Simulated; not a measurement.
# Mg2Ba2W2, a composed functional: a self-consistent calculation at fixed positions

Program: an electronic-structure code (development build), plane waves with its own PAW datasets. The cell is a known structure type with other elements put in, then strained and with its atoms displaced. It was generated, and needn't be a real material.

## Input

Lengths are in Å, energies in eV and positions fractional. Keys for the starting density, mixing and convergence are left out.

```yaml
crystal:
  lattice:
    - [4.651581, 0.000579, 0.00041]
    - [0.000579, 4.653501, -0.006508]
    - [0.0007, -0.011109, 7.913939]
  atoms:
    - { symbol: Mg, position: [0.021642, 0.014435, 0.002642] }
    - { symbol: Mg, position: [0.504814, 0.486219, 0.014704] }
    - { symbol: Ba, position: [0.501821, 0.013332, 0.673281] }
    - { symbol: Ba, position: [0.98571, 0.511285, 0.357928] }
    - { symbol: W, position: [0.475508, 0.011799, 0.204367] }
    - { symbol: W, position: [0.996425, 0.503153, 0.795003] }
kpoints:
  mp_grid: { grid: [4, 4, 3], shift: [0.0, 0.5, 0.0] }
magnetization:
  spin_polarized: false
scf:
  occupations: { method: fermi_dirac }
  lower_state_search: "off"
hamiltonian:
  pseudopotentials: { kind: paw }
  xc:
    exchange: { pbe: { weight: 1.0, kappa: 1.061, mu: 0.1288 } }
    correlation: pbe
basis:
  ecutwfc: 420
```

## Result

- Free energy: -36037.6997 eV per cell, -6006.2833 eV per atom (its zero depends on the PAW datasets)
- Energy extrapolated to zero smearing: -36037.5039 eV per cell
- Valence electrons: 68
- k-points at the start of the run: 24
- Spin: not polarised

Electrons near each atom are the smooth valence density's integral over a sphere (radii in Å: Mg 1.40, Ba 1.40, W 1.40). The spheres may overlap, only waves up to 11 Å⁻¹ are summed, and the values aren't ionic charges.

| Atom | Electrons |
|---|---|
| Mg 1 | 9.15 |
| Mg 2 | 9.13 |
| Ba 3 | 7.42 |
| Ba 4 | 7.41 |
| W 5 | 12.17 |
| W 6 | 12.14 |

Long-wave Fourier components of the smooth valence density, as its integral over the cell times exp(-iG·r), in electrons:

| h k l | d, Å | Re | Im |
|---|---|---|---|
| 0 0 1 | 7.914 | 16.7 | -0.10 |
| 0 1 0 | 4.654 | -0.04 | -2.16 |
| 1 0 0 | 4.652 | 0.01 | -1.67 |
| 0 1 -1 | 4.016 | 1.19 | 7.37 |
| 1 0 1 | 4.011 | -2.21 | 8.55 |
| 1 0 -1 | 4.010 | 0.41 | -11.6 |
| 0 1 1 | 4.006 | 0.67 | -10.6 |
| 0 0 2 | 3.957 | -4.25 | -1.03 |
| 1 1 0 | 3.290 | -9.37 | -1.63 |
| 1 -1 0 | 3.289 | -8.98 | -4.30 |
| 1 1 -1 | 3.040 | 14.5 | -0.33 |
| 1 -1 1 | 3.040 | 12.2 | -2.63 |
| 1 1 1 | 3.036 | 12.8 | -2.65 |
| 1 -1 -1 | 3.035 | 15.4 | 0.09 |

This state isn't known to be the ground state.
